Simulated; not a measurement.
# SrNi4, r2SCAN: a self-consistent calculation at fixed positions

Program: an electronic-structure code (development build), plane waves with its own PAW datasets. The cell is a known structure type with other elements put in, then strained and with its atoms displaced. It was generated, and needn't be a real material.

## Input

Lengths are in Å, energies in eV and positions fractional. Keys for the starting density, mixing and convergence are left out.

```yaml
crystal:
  lattice:
    - [0.001079, 4.012716, 0.000729]
    - [4.012256, 0.001079, -0.00028]
    - [2.007006, 2.006015, -4.858619]
  atoms:
    - { symbol: Sr, position: [0.004763, 0.997952, 0.005199] }
    - { symbol: Ni, position: [0.378524, 0.371555, 0.243083] }
    - { symbol: Ni, position: [0.617911, 0.614898, 0.755184] }
    - { symbol: Ni, position: [0.750097, 0.241743, 0.499819] }
    - { symbol: Ni, position: [0.245921, 0.748362, 0.501996] }
kpoints:
  mp_grid: { grid: [5, 5, 4], shift: [0.5, 0.5, 0.5] }
magnetization:
  spin_polarized: false
scf:
  occupations: { method: fermi_dirac }
  lower_state_search: "off"
hamiltonian:
  pseudopotentials: { kind: paw }
  xc: r2scan
basis:
  ecutwfc: 500
```

## Result

- Free energy: -26935.1946 eV per cell, -5387.0389 eV per atom (its zero depends on the PAW datasets)
- Energy extrapolated to zero smearing: -26935.0533 eV per cell
- Valence electrons: 82
- k-points at the start of the run: 50
- Spin: not polarised

Electrons near each atom are the smooth valence density's integral over a sphere (radii in Å: Sr 1.40, Ni 1.38). The spheres may overlap, only waves up to 11 Å⁻¹ are summed, and the values aren't ionic charges.

| Atom | Electrons |
|---|---|
| Sr 1 | 8.20 |
| Ni 2 | 17.72 |
| Ni 3 | 17.72 |
| Ni 4 | 17.58 |
| Ni 5 | 17.58 |

Long-wave Fourier components of the smooth valence density, as its integral over the cell times exp(-iG·r), in electrons:

| h k l | d, Å | Re | Im |
|---|---|---|---|
| 0 0 1 | 4.859 | -23.8 | -0.04 |
| 1 0 0 | 3.709 | -15.6 | -0.41 |
| 0 1 1 | 3.709 | -16.4 | -1.16 |
| 1 0 1 | 3.708 | -15.6 | -0.72 |
| 0 1 0 | 3.708 | -15.1 | -0.82 |
| 1 1 1 | 2.838 | 4.29 | 0.36 |
| 1 -1 0 | 2.837 | 4.32 | -0.52 |
| 1 0 -1 | 2.521 | 19.4 | 0.09 |
| 0 1 2 | 2.521 | 21.0 | 0.71 |
| 0 1 -1 | 2.520 | 19.7 | 0.76 |
| 1 0 2 | 2.520 | 20.4 | 0.03 |
| 1 1 0 | 2.451 | 29.1 | 1.07 |
| 1 1 2 | 2.450 | 28.3 | 0.53 |
| 1 -1 -1 | 2.450 | 29.0 | -0.40 |

This state isn't known to be the ground state.
